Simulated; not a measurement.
# Th2Mg4, PBEsol: a self-consistent calculation at fixed positions

Program: an electronic-structure code (development build), plane waves with its own PAW datasets. The cell is strained, with displaced atoms. It was generated, and needn't be a real material.

## Input

Lengths are in Å, energies in eV and positions fractional. Keys for the starting density, mixing and convergence are left out.

```yaml
crystal:
  lattice:
    - [-0.005908, 4.541173, 4.158999]
    - [4.370299, 0.058534, 4.094557]
    - [4.316774, 4.423205, 0.112059]
  atoms:
    - { symbol: Th, position: [0.970198, 0.992823, 0.018337] }
    - { symbol: Th, position: [0.201582, 0.279713, 0.268945] }
    - { symbol: Mg, position: [0.597117, 0.623891, 0.629739] }
    - { symbol: Mg, position: [0.106143, 0.65537, 0.670104] }
    - { symbol: Mg, position: [0.631155, 0.643521, 0.093366] }
    - { symbol: Mg, position: [0.660618, 0.153219, 0.656973] }
kpoints:
  mp_grid: { grid: [4, 4, 4], shift: [0.5, 0.0, 0.0] }
magnetization:
  spin_polarized: false
scf:
  occupations: { method: fermi_dirac }
  lower_state_search: "off"
hamiltonian:
  pseudopotentials: { kind: paw }
  xc: pbesol
basis:
  ecutwfc: 420
```

## Result

- Free energy: -33759.1549 eV per cell, -5626.5258 eV per atom (its zero depends on the PAW datasets)
- Energy extrapolated to zero smearing: -33759.0549 eV per cell
- Valence electrons: 64
- k-points at the start of the run: 32
- Spin: not polarised

Electrons near each atom are the smooth valence density's integral over a sphere (radii in Å: Th 1.40, Mg 1.40). The spheres may overlap, only waves up to 11 Å⁻¹ are summed, and the values aren't ionic charges.

| Atom | Electrons |
|---|---|
| Th 1 | 8.51 |
| Th 2 | 8.51 |
| Mg 3 | 9.04 |
| Mg 4 | 9.04 |
| Mg 5 | 9.00 |
| Mg 6 | 9.09 |

Long-wave Fourier components of the smooth valence density, as its integral over the cell times exp(-iG·r), in electrons:

| h k l | d, Å | Re | Im |
|---|---|---|---|
| 1 0 0 | 5.013 | -0.76 | 7.29 |
| 1 1 1 | 5.010 | -9.35 | 4.15 |
| 0 1 0 | 4.913 | -5.14 | 5.68 |
| 0 0 1 | 4.833 | -0.99 | 7.79 |
| 1 0 1 | 4.450 | -2.09 | -0.17 |
| 0 1 1 | 4.346 | -1.30 | 1.91 |
| 1 1 0 | 4.068 | 3.84 | 0.28 |
| 1 -1 0 | 3.131 | 7.76 | 2.38 |
| 1 1 2 | 3.088 | 4.41 | -12.5 |
| 2 1 1 | 3.067 | 5.59 | -3.51 |
| 1 2 1 | 2.987 | 8.26 | -0.42 |
| 1 0 -1 | 2.953 | 7.24 | 2.68 |
| 0 1 -1 | 2.942 | 7.29 | 3.24 |
| 2 0 1 | 2.694 | 12.0 | 9.50 |

This state isn't known to be the ground state.
